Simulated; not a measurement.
# SCH4, r2SCAN: a self-consistent calculation at fixed positions

Program: an electronic-structure code (development build), plane waves with its own PAW datasets. The system is an isolated atom, molecule or cluster in a periodic box.

## Input

Lengths are in Å, energies in eV and positions fractional. Keys for the starting density, mixing and convergence are left out.

```yaml
crystal:
  lattice:
    - [9.390564, 0.0, 0.0]
    - [0.0, 9.671533, 0.0]
    - [0.0, 0.0, 10.298545]
  atoms:
    - { symbol: S, position: [0.588537977, 0.477404571, 0.405134993] }
    - { symbol: C, position: [0.508688121, 0.458615403, 0.565101454] }
    - { symbol: H, position: [0.52290532, 0.600491409, 0.37518507] }
    - { symbol: H, position: [0.481008583, 0.55876569, 0.603045641] }
    - { symbol: H, position: [0.411462023, 0.399508591, 0.554760435] }
    - { symbol: H, position: [0.580163298, 0.408514181, 0.62481493] }
kpoints:
  mp_grid: { grid: [1, 1, 1], shift: [0.0, 0.0, 0.0] }
magnetization:
  spin_polarized: false
scf:
  occupations: { method: fixed }
  lower_state_search: "off"
hamiltonian:
  pseudopotentials: { kind: paw }
  xc: r2scan
basis:
  ecutwfc: 500
```

## Result

- Free energy: -1221.8365 eV per cell, -203.6394 eV per atom (its zero depends on the PAW datasets)
- Valence electrons: 14
- k-points at the start of the run: 1
- Spin: not polarised

Electrons near each atom are the smooth valence density's integral over a sphere (radii in Å: S 1.32, C 1.06, H 0.66). The spheres may overlap, only waves up to 11 Å⁻¹ are summed, and the values aren't ionic charges.

| Atom | Electrons |
|---|---|
| S 1 | 5.62 |
| C 2 | 4.59 |
| H 3 | 0.74 |
| H 4 | 0.89 |
| H 5 | 0.89 |
| H 6 | 0.95 |

Long-wave Fourier components of the smooth valence density, as its integral over the cell times exp(-iG·r), in electrons:

| h k l | d, Å | Re | Im |
|---|---|---|---|
| 0 0 1 | 10.299 | -11.2 | -0.84 |
| 0 1 0 | 9.671 | -12.4 | -1.99 |
| 1 0 0 | 9.391 | -11.9 | 3.17 |
| 0 1 1 | 7.050 | 10.5 | 2.44 |
| 0 1 -1 | 7.050 | 9.34 | 0.90 |
| 1 0 1 | 6.939 | 11.0 | -2.04 |
| 1 0 -1 | 6.939 | 8.03 | -2.69 |
| 1 1 0 | 6.737 | 10.9 | -1.23 |
| 1 -1 0 | 6.737 | 10.3 | -4.55 |
| 1 1 1 | 5.638 | -10.6 | 0.42 |
| 1 1 -1 | 5.638 | -6.74 | 1.11 |
| 1 -1 1 | 5.638 | -9.08 | 3.34 |
| 1 -1 -1 | 5.638 | -7.51 | 3.83 |
| 0 0 2 | 5.149 | 4.82 | 0.50 |

This state isn't known to be the ground state.
